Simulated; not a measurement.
# I2Ga4, PBE: a self-consistent calculation at fixed positions

Program: an electronic-structure code (development build), plane waves with its own PAW datasets. The cell is a known structure type with other elements put in, at an estimated volume. It was generated, and needn't be a real material.

## Input

Lengths are in Å, energies in eV and positions fractional. Keys for the starting density, mixing and convergence are left out.

```yaml
crystal:
  lattice:
    - [4.967811, 0.0, 0.0]
    - [-2.483905, 4.302252, 0.0]
    - [0.0, 0.0, 7.986473]
  atoms:
    - { symbol: I, position: [0.0, 0.0, 0.25] }
    - { symbol: I, position: [0.0, 0.0, 0.75] }
    - { symbol: Ga, position: [0.3333, 0.6667, 0.45] }
    - { symbol: Ga, position: [0.6666, 0.3333, 0.95] }
    - { symbol: Ga, position: [0.3333, 0.6667, 0.05] }
    - { symbol: Ga, position: [0.6667, 0.3334, 0.55] }
kpoints:
  mp_grid: { grid: [4, 4, 3], shift: [0.0, 0.0, 0.0] }
magnetization:
  spin_polarized: false
scf:
  occupations: { method: fermi_dirac }
  lower_state_search: "off"
hamiltonian:
  pseudopotentials: { kind: paw }
  xc: pbe
basis:
  ecutwfc: 420
```

## Result

- Free energy: -30157.4219 eV per cell, -5026.2370 eV per atom (its zero depends on the PAW datasets)
- Energy extrapolated to zero smearing: -30157.3407 eV per cell
- Valence electrons: 86
- k-points at the start of the run: 17
- Spin: not polarised

Electrons near each atom are the smooth valence density's integral over a sphere (radii in Å: I 1.40, Ga 1.40). The spheres may overlap, only waves up to 11 Å⁻¹ are summed, and the values aren't ionic charges.

| Atom | Electrons |
|---|---|
| I 1 | 15.06 |
| I 2 | 15.06 |
| Ga 3 | 11.64 |
| Ga 4 | 11.64 |
| Ga 5 | 11.64 |
| Ga 6 | 11.64 |

Long-wave Fourier components of the smooth valence density, as its integral over the cell times exp(-iG·r), in electrons:

| h k l | d, Å | Re | Im |
|---|---|---|---|
| 0 1 0 | 4.302 | 4.65 | 0.00 |
| 1 0 0 | 4.302 | 4.65 | 0.00 |
| 1 -1 0 | 4.302 | 4.64 | -0.01 |
| 0 0 2 | 3.993 | 8.67 | 0.00 |
| 1 0 1 | 3.788 | -10.8 | 0.00 |
| 1 0 -1 | 3.788 | 10.7 | 0.00 |
| 0 1 1 | 3.788 | 10.8 | 0.00 |
| 0 1 -1 | 3.788 | -10.7 | 0.00 |
| 1 -1 1 | 3.788 | 10.8 | 0.00 |
| 1 -1 -1 | 3.788 | -10.8 | 0.00 |
| 0 1 2 | 2.927 | -34.2 | 0.01 |
| 0 1 -2 | 2.927 | -34.2 | 0.00 |
| 1 0 2 | 2.927 | -34.2 | -0.01 |
| 1 0 -2 | 2.927 | -34.2 | 0.00 |

This state isn't known to be the ground state.
